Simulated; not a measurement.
# PtSnHf, a composed functional: a self-consistent calculation at fixed positions

Program: an electronic-structure code (development build), plane waves with its own PAW datasets. The cell matches entry 1522662 of the Crystallography Open Database, at 0.975 times its volume per atom.

## Input

Lengths are in Å, energies in eV and positions fractional. Keys for the starting density, mixing and convergence are left out.

```yaml
crystal:
  lattice:
    - [0.0, 3.128308, 3.128308]
    - [3.128308, 0.0, 3.128308]
    - [3.128308, 3.128308, 0.0]
  atoms:
    - { symbol: Pt, position: [0.5, 0.5, 0.5] }
    - { symbol: Sn, position: [0.0, 0.0, 0.0] }
    - { symbol: Hf, position: [0.25, 0.25, 0.25] }
kpoints:
  mp_grid: { grid: [3, 3, 3], shift: [0, 0, 0] }
magnetization:
  spin_polarized: false
scf:
  occupations: { method: fermi_dirac }
hamiltonian:
  pseudopotentials: { kind: paw }
  xc: { preset: r2scan0, exx: 0.274 }
basis:
  ecutwfc: 500
```

## Result

The hybrid ran on the mesh above. Its free energy and density were then corrected to a 5×5×5 mesh, by adding the change that an r2SCAN run showed between the two meshes.

- Free energy: -34300.1671 eV per cell, -11433.3890 eV per atom (its zero depends on the PAW datasets)
- Valence electrons: 58
- k-points at the start of the run: 4
- Spin: not polarised

Electrons near each atom are the smooth valence density's integral over a sphere (radii in Å: Pt 1.40, Sn 1.40, Hf 1.40). The spheres may overlap, only waves up to 11 Å⁻¹ are summed, and the values aren't ionic charges.

| Atom | Electrons |
|---|---|
| Pt 1 | 17.17 |
| Sn 2 | 12.57 |
| Hf 3 | 24.24 |

Long-wave Fourier components of the smooth valence density, as its integral over the cell times exp(-iG·r), in electrons:

| h k l | d, Å | Re | Im |
|---|---|---|---|
| 0 0 1 | 3.612 | -3.22 | -19.3 |
| 0 1 0 | 3.612 | -3.22 | -19.3 |
| 1 0 0 | 3.612 | -3.22 | -19.3 |
| 1 1 1 | 3.612 | -3.22 | 19.3 |
| 0 1 1 | 3.128 | 1.91 | 0.00 |
| 1 0 1 | 3.128 | 1.91 | 0.00 |
| 1 1 0 | 3.128 | 1.91 | 0.00 |
| 1 2 1 | 2.212 | 27.0 | 0.00 |
| 2 1 1 | 2.212 | 27.0 | 0.00 |
| 0 1 -1 | 2.212 | 27.0 | 0.00 |
| 1 0 -1 | 2.212 | 27.0 | 0.00 |
| 1 1 2 | 2.212 | 27.0 | 0.00 |
| 1 -1 0 | 2.212 | 27.0 | 0.00 |
| 0 1 2 | 1.886 | -0.88 | 11.2 |

This state isn't known to be the ground state.
